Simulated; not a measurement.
# BiB, PBE with spin-orbit coupling: a self-consistent calculation at fixed positions

Program: an electronic-structure code (development build), plane waves with its own PAW datasets. The cell is a known structure type with other elements put in, at an estimated volume. It was generated, and needn't be a real material.

## Input

Lengths are in Å, energies in eV and positions fractional. Keys for the starting density, mixing and convergence are left out.

```yaml
crystal:
  lattice:
    - [0.0, 2.734983, 2.734983]
    - [2.734983, 0.0, 2.734983]
    - [2.734983, 2.734983, 0.0]
  atoms:
    - { symbol: Bi, position: [0.0, 0.0, 0.0] }
    - { symbol: B, position: [0.5, 0.5, 0.5] }
kpoints:
  mp_grid: { grid: [6, 6, 6], shift: [0.0, 0.0, 0.0] }
magnetization:
  noncollinear: true
  spin_orbit: true
scf:
  occupations: { method: cold, width: 0.0325 }
hamiltonian:
  pseudopotentials: { kind: paw_fr }
  xc: pbe
basis:
  ecutwfc: 420
```

## Result

- Free energy: -12591.6683 eV per cell, -6295.8342 eV per atom (its zero depends on the PAW datasets)
- Energy extrapolated to zero smearing: -12591.6681 eV per cell
- Valence electrons: 18
- k-points at the start of the run: 16
- Spin: spinor wavefunctions, with every site's spin moment under 0.01 μB

Electrons near each atom are the smooth valence density's integral over a sphere (radii in Å: Bi 1.40, B 1.15). The spheres may overlap, only waves up to 11 Å⁻¹ are summed, and the values aren't ionic charges.

| Atom | Electrons |
|---|---|
| Bi 1 | 12.80 |
| B 2 | 2.30 |

Long-wave Fourier components of the smooth valence density, as its integral over the cell times exp(-iG·r), in electrons:

| h k l | d, Å | Re | Im |
|---|---|---|---|
| 0 1 0 | 3.158 | 6.90 | 0.00 |
| 1 0 0 | 3.158 | 6.90 | 0.00 |
| 0 0 1 | 3.158 | 6.90 | 0.00 |
| 1 1 1 | 3.158 | 6.90 | 0.00 |
| 0 1 1 | 2.735 | 8.17 | 0.00 |
| 1 0 1 | 2.735 | 8.17 | 0.00 |
| 1 1 0 | 2.735 | 8.17 | 0.00 |
| 0 1 -1 | 1.934 | 4.42 | 0.00 |
| 1 0 -1 | 1.934 | 4.42 | 0.00 |
| 1 1 2 | 1.934 | 4.42 | 0.00 |
| 1 2 1 | 1.934 | 4.42 | 0.00 |
| 1 -1 0 | 1.934 | 4.42 | 0.00 |
| 2 1 1 | 1.934 | 4.42 | 0.00 |
| 0 2 1 | 1.649 | 2.77 | 0.00 |

This state isn't known to be the ground state.
